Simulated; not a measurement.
# TeO2Sb2, r2SCAN: a self-consistent calculation at fixed positions

Program: an electronic-structure code (development build), plane waves with its own PAW datasets. The cell is a known structure type with other elements put in, at an estimated volume. It was generated, and needn't be a real material.

## Input

Lengths are in Å, energies in eV and positions fractional. Keys for the starting density, mixing and convergence are left out.

```yaml
crystal:
  lattice:
    - [0.0, 3.919116, 0.0]
    - [3.919116, 0.0, 0.0]
    - [1.959558, 1.959558, -6.194728]
  atoms:
    - { symbol: Te, position: [0.0, 0.0, 0.0], spin: 0.2 }
    - { symbol: O, position: [0.25, 0.75, 0.5], spin: 0.2 }
    - { symbol: O, position: [0.75, 0.25, 0.5], spin: 0.2 }
    - { symbol: Sb, position: [0.33839, 0.33839, 0.32322], spin: 0.2 }
    - { symbol: Sb, position: [0.66161, 0.66161, 0.67678], spin: 0.2 }
kpoints:
  mp_grid: { grid: [5, 5, 3], shift: [0.5, 0.5, 0.0] }
magnetization:
  spin_polarized: true
scf:
  occupations: { method: fermi_dirac, width: 0.0703 }
hamiltonian:
  pseudopotentials: { kind: paw }
  xc: r2scan
basis:
  ecutwfc: 500
total_charge: -1.0
```

## Result

- Free energy: -21116.5173 eV per cell, -4223.3035 eV per atom (its zero depends on the PAW datasets)
- Energy extrapolated to zero smearing: -21116.4944 eV per cell
- Valence electrons: 59
- k-points at the start of the run: 24
- Spin: collinear, with every site's spin moment under 0.01 μB

Electrons near each atom are the smooth valence density's integral over a sphere (radii in Å: Te 1.40, O 0.95, Sb 1.40). The spheres may overlap, only waves up to 11 Å⁻¹ are summed, and the values aren't ionic charges.

| Atom | Electrons |
|---|---|
| Te 1 | 14.24 |
| O 2 | 5.74 |
| O 3 | 5.74 |
| Sb 4 | 13.07 |
| Sb 5 | 13.07 |

Long-wave Fourier components of the smooth valence density, as its integral over the cell times exp(-iG·r), in electrons:

| h k l | d, Å | Re | Im |
|---|---|---|---|
| 0 0 1 | 6.195 | -8.55 | 0.00 |
| 0 1 0 | 3.737 | 0.28 | 0.00 |
| 0 1 1 | 3.737 | 0.28 | 0.00 |
| 1 0 0 | 3.737 | 0.28 | 0.00 |
| 1 0 1 | 3.737 | 0.28 | 0.00 |
| 0 0 2 | 3.097 | 7.75 | 0.00 |
| 0 1 2 | 2.843 | 25.7 | 0.00 |
| 0 1 -1 | 2.843 | 25.7 | 0.00 |
| 1 0 2 | 2.843 | 25.7 | 0.00 |
| 1 0 -1 | 2.843 | 25.7 | 0.00 |
| 1 1 1 | 2.771 | 16.7 | 0.00 |
| 1 -1 0 | 2.771 | 16.7 | 0.00 |
| 1 1 0 | 2.530 | 9.17 | 0.00 |
| 1 1 2 | 2.530 | 9.17 | 0.00 |

This state isn't known to be the ground state.
